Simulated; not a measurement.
# BiRb2NaF6, r2SCAN: a self-consistent calculation at fixed positions

Program: an electronic-structure code (development build), plane waves with its own PAW datasets. The cell is strained, with displaced atoms. It was generated, and needn't be a real material.

## Input

Lengths are in Å, energies in eV and positions fractional. Keys for the starting density, mixing and convergence are left out.

```yaml
crystal:
  lattice:
    - [-0.028686, 4.523443, 4.583862]
    - [4.565834, 0.014696, 4.54048]
    - [4.548112, 4.462338, 0.032418]
  atoms:
    - { symbol: Bi, position: [0.014118, 0.008336, 0.998532], spin: 0.1 }
    - { symbol: Rb, position: [0.213039, 0.25969, 0.245417], spin: 0.1 }
    - { symbol: Rb, position: [0.747202, 0.769465, 0.753334], spin: 0.1 }
    - { symbol: Na, position: [0.502497, 0.500853, 0.491568], spin: 0.1 }
    - { symbol: F, position: [0.76957, 0.228508, 0.23384], spin: 0.1 }
    - { symbol: F, position: [0.216901, 0.772708, 0.236458], spin: 0.1 }
    - { symbol: F, position: [0.247255, 0.764051, 0.74237], spin: 0.1 }
    - { symbol: F, position: [0.756614, 0.232199, 0.780675], spin: 0.1 }
    - { symbol: F, position: [0.252972, 0.23005, 0.768607], spin: 0.1 }
    - { symbol: F, position: [0.726522, 0.794322, 0.247223], spin: 0.1 }
kpoints:
  mp_grid: { grid: [4, 4, 4], shift: [0.0, 0.0, 0.0] }
magnetization:
  spin_polarized: true
scf:
  occupations: { method: fermi_dirac, width: 0.0553 }
hamiltonian:
  pseudopotentials: { kind: paw }
  xc: r2scan
basis:
  ecutwfc: 500
total_charge: 1.0
```

## Result

- Free energy: -25327.7837 eV per cell, -2532.7784 eV per atom (its zero depends on the PAW datasets)
- Energy extrapolated to zero smearing: -25327.7814 eV per cell
- Valence electrons: 83
- k-points at the start of the run: 36
- Spin: collinear
- Total spin moment of the cell: about 1.0 μB

Electrons near each atom are the smooth valence density's integral over a sphere (radii in Å: Bi 1.40, Rb 1.40, Na 1.40, F 0.96). The spheres may overlap, only waves up to 11 Å⁻¹ are summed, and the values aren't ionic charges. The spin moments are the program's own, from other spheres that don't overlap.

| Atom | Electrons | Spin moment, μB |
|---|---|---|
| Bi 1 | 12.82 | 0.10 |
| Rb 2 | 7.42 | 0.00 |
| Rb 3 | 7.42 | 0.00 |
| Na 4 | 8.24 | 0.00 |
| F 5 | 6.71 | 0.09 |
| F 6 | 6.74 | 0.12 |
| F 7 | 6.66 | 0.14 |
| F 8 | 6.68 | 0.15 |
| F 9 | 6.71 | 0.11 |
| F 10 | 6.66 | 0.12 |

Long-wave Fourier components of the smooth valence density, as its integral over the cell times exp(-iG·r), in electrons:

| h k l | d, Å | Re | Im |
|---|---|---|---|
| 1 0 0 | 5.287 | 6.40 | -0.63 |
| 1 1 1 | 5.242 | 4.68 | -1.63 |
| 0 1 0 | 5.219 | 9.73 | -0.72 |
| 0 0 1 | 5.192 | 6.91 | -0.38 |
| 0 1 1 | 4.571 | 18.7 | -2.77 |
| 1 1 0 | 4.545 | 18.8 | -1.40 |
| 1 0 1 | 4.485 | 19.2 | -1.97 |
| 1 0 -1 | 3.227 | 12.7 | 1.51 |
| 2 1 1 | 3.220 | 12.6 | -1.46 |
| 1 2 1 | 3.220 | 13.1 | -1.06 |
| 1 -1 0 | 3.218 | 12.6 | 2.89 |
| 1 1 2 | 3.185 | 12.9 | -2.23 |
| 0 1 -1 | 3.166 | 13.3 | -2.47 |
| 1 -1 -1 | 2.764 | -2.87 | 0.07 |

This state isn't known to be the ground state.
